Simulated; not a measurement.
# Ni5Yb, PBE: a self-consistent calculation at fixed positions

Program: an electronic-structure code (development build), plane waves with its own PAW datasets. The cell matches entry 1538923 of the Crystallography Open Database, at 0.971 times its volume per atom.

## Input

Lengths are in Å, energies in eV and positions fractional. Keys for the starting density, mixing and convergence are left out.

```yaml
crystal:
  lattice:
    - [4.778726, 0.0, 0.0]
    - [-2.389363, 4.138499, 0.0]
    - [0.0, 0.0, 3.937052]
  atoms:
    - { symbol: Ni, position: [0.5, 0.0, 0.5] }
    - { symbol: Ni, position: [0.5, 0.5, 0.5] }
    - { symbol: Ni, position: [0.0, 0.5, 0.5] }
    - { symbol: Ni, position: [0.3333, 0.6667, 0.0] }
    - { symbol: Ni, position: [0.6666, 0.3333, 0.0] }
    - { symbol: Yb, position: [0.0, 0.0, 0.0] }
kpoints:
  mp_grid: { grid: [4, 4, 5], shift: [0.0, 0.0, 0.0] }
magnetization:
  spin_polarized: false
scf:
  occupations: { method: fermi_dirac }
  lower_state_search: "off"
hamiltonian:
  pseudopotentials: { kind: paw }
  xc: pbe
basis:
  ecutwfc: 420
```

## Result

- Free energy: -42994.8784 eV per cell, -7165.8131 eV per atom (its zero depends on the PAW datasets)
- Energy extrapolated to zero smearing: -42994.6474 eV per cell
- Valence electrons: 114
- k-points at the start of the run: 21
- Spin: not polarised

Electrons near each atom are the smooth valence density's integral over a sphere (radii in Å: Ni 1.38, Yb 1.40). The spheres may overlap, only waves up to 11 Å⁻¹ are summed, and the values aren't ionic charges.

| Atom | Electrons |
|---|---|
| Ni 1 | 17.95 |
| Ni 2 | 17.95 |
| Ni 3 | 17.95 |
| Ni 4 | 17.95 |
| Ni 5 | 17.95 |
| Yb 6 | 22.29 |

Long-wave Fourier components of the smooth valence density, as its integral over the cell times exp(-iG·r), in electrons:

| h k l | d, Å | Re | Im |
|---|---|---|---|
| 0 1 0 | 4.138 | -11.6 | 0.00 |
| 1 0 0 | 4.138 | -11.6 | 0.00 |
| 1 -1 0 | 4.138 | -11.6 | 0.00 |
| 0 0 1 | 3.937 | 3.72 | 0.00 |
| 0 1 1 | 2.853 | 15.9 | 0.00 |
| 0 1 -1 | 2.853 | 15.9 | 0.00 |
| 1 0 1 | 2.853 | 15.9 | 0.00 |
| 1 0 -1 | 2.853 | 15.9 | 0.00 |
| 1 -1 1 | 2.853 | 15.9 | 0.00 |
| 1 -1 -1 | 2.853 | 15.9 | 0.00 |
| 1 1 0 | 2.389 | 25.8 | 0.01 |
| 1 -2 0 | 2.389 | 25.8 | 0.01 |
| 2 -1 0 | 2.389 | 25.8 | 0.01 |
| 0 2 0 | 2.069 | 33.7 | 0.00 |

This state isn't known to be the ground state.
